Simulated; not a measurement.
# Br2Be4H4Nd2, a composed functional: a self-consistent calculation at fixed positions

Program: an electronic-structure code (development build), plane waves with its own PAW datasets. The cell is a known structure type with other elements put in, at an estimated volume. It was generated, and needn't be a real material.

## Input

Lengths are in Å, energies in eV and positions fractional. Keys for the starting density, mixing and convergence are left out.

```yaml
crystal:
  lattice:
    - [6.35285308, 0.0, 0.0]
    - [0.0, 3.96324762, 0.0]
    - [-2.74532603, 0.0, 6.41150377]
  atoms:
    - { symbol: Br, position: [0.2446, 0.75, 0.4419] }
    - { symbol: Br, position: [0.7554, 0.25, 0.5581] }
    - { symbol: Be, position: [0.5653, 0.75, 0.1642] }
    - { symbol: Be, position: [0.4347, 0.25, 0.8358] }
    - { symbol: H, position: [0.698, 0.75, 0.294] }
    - { symbol: H, position: [0.302, 0.25, 0.706] }
    - { symbol: Nd, position: [0.3102, 0.25, 0.1344] }
    - { symbol: Nd, position: [0.6898, 0.75, 0.8656] }
    - { symbol: Be, position: [0.1044, 0.75, 0.916] }
    - { symbol: Be, position: [0.8956, 0.25, 0.084] }
    - { symbol: H, position: [0.126, 0.75, 0.772] }
    - { symbol: H, position: [0.874, 0.25, 0.228] }
kpoints:
  mp_grid: { grid: [3, 5, 3], shift: [0.0, 0.5, 0.5] }
magnetization:
  spin_polarized: false
scf:
  occupations: { method: fermi_dirac }
  lower_state_search: "off"
hamiltonian:
  pseudopotentials: { kind: paw }
  xc: { exchange: slater, correlation: lyp }
basis:
  ecutwfc: 420
```

## Result

- Free energy: -19831.3398 eV per cell, -1652.6116 eV per atom (its zero depends on the PAW datasets)
- Energy extrapolated to zero smearing: -19830.7986 eV per cell
- Valence electrons: 54
- k-points at the start of the run: 15
- Spin: not polarised

Electrons near each atom are the smooth valence density's integral over a sphere (radii in Å: Br 1.40, Be 1.31, H 0.66, Nd 1.40). The spheres may overlap, only waves up to 11 Å⁻¹ are summed, and the values aren't ionic charges.

| Atom | Electrons |
|---|---|
| Br 1 | 5.99 |
| Br 2 | 5.99 |
| Be 3 | 2.58 |
| Be 4 | 2.58 |
| H 5 | 0.85 |
| H 6 | 0.85 |
| Nd 7 | 11.77 |
| Nd 8 | 11.77 |
| Be 9 | 2.47 |
| Be 10 | 2.47 |
| H 11 | 0.78 |
| H 12 | 0.78 |

Long-wave Fourier components of the smooth valence density, as its integral over the cell times exp(-iG·r), in electrons:

| h k l | d, Å | Re | Im |
|---|---|---|---|
| 0 0 1 | 6.412 | 8.53 | 0.00 |
| 1 0 0 | 5.840 | -7.35 | 0.00 |
| 1 0 -1 | 5.537 | 9.29 | 0.00 |
| 1 0 1 | 3.659 | -13.8 | 0.00 |
| 1 0 -2 | 3.438 | 9.98 | 0.00 |
| 0 1 1 | 3.371 | -8.02 | 0.00 |
| 0 1 -1 | 3.371 | 8.02 | 0.00 |
| 1 1 0 | 3.279 | -6.79 | 0.00 |
| 1 -1 0 | 3.279 | 6.79 | 0.00 |
| 1 1 -1 | 3.223 | -14.3 | 0.00 |
| 1 -1 -1 | 3.223 | 14.3 | 0.00 |
| 0 0 2 | 3.206 | 0.73 | 0.00 |
| 2 0 -1 | 3.169 | -7.11 | 0.00 |
| 2 0 0 | 2.920 | -14.5 | 0.00 |

This state isn't known to be the ground state.
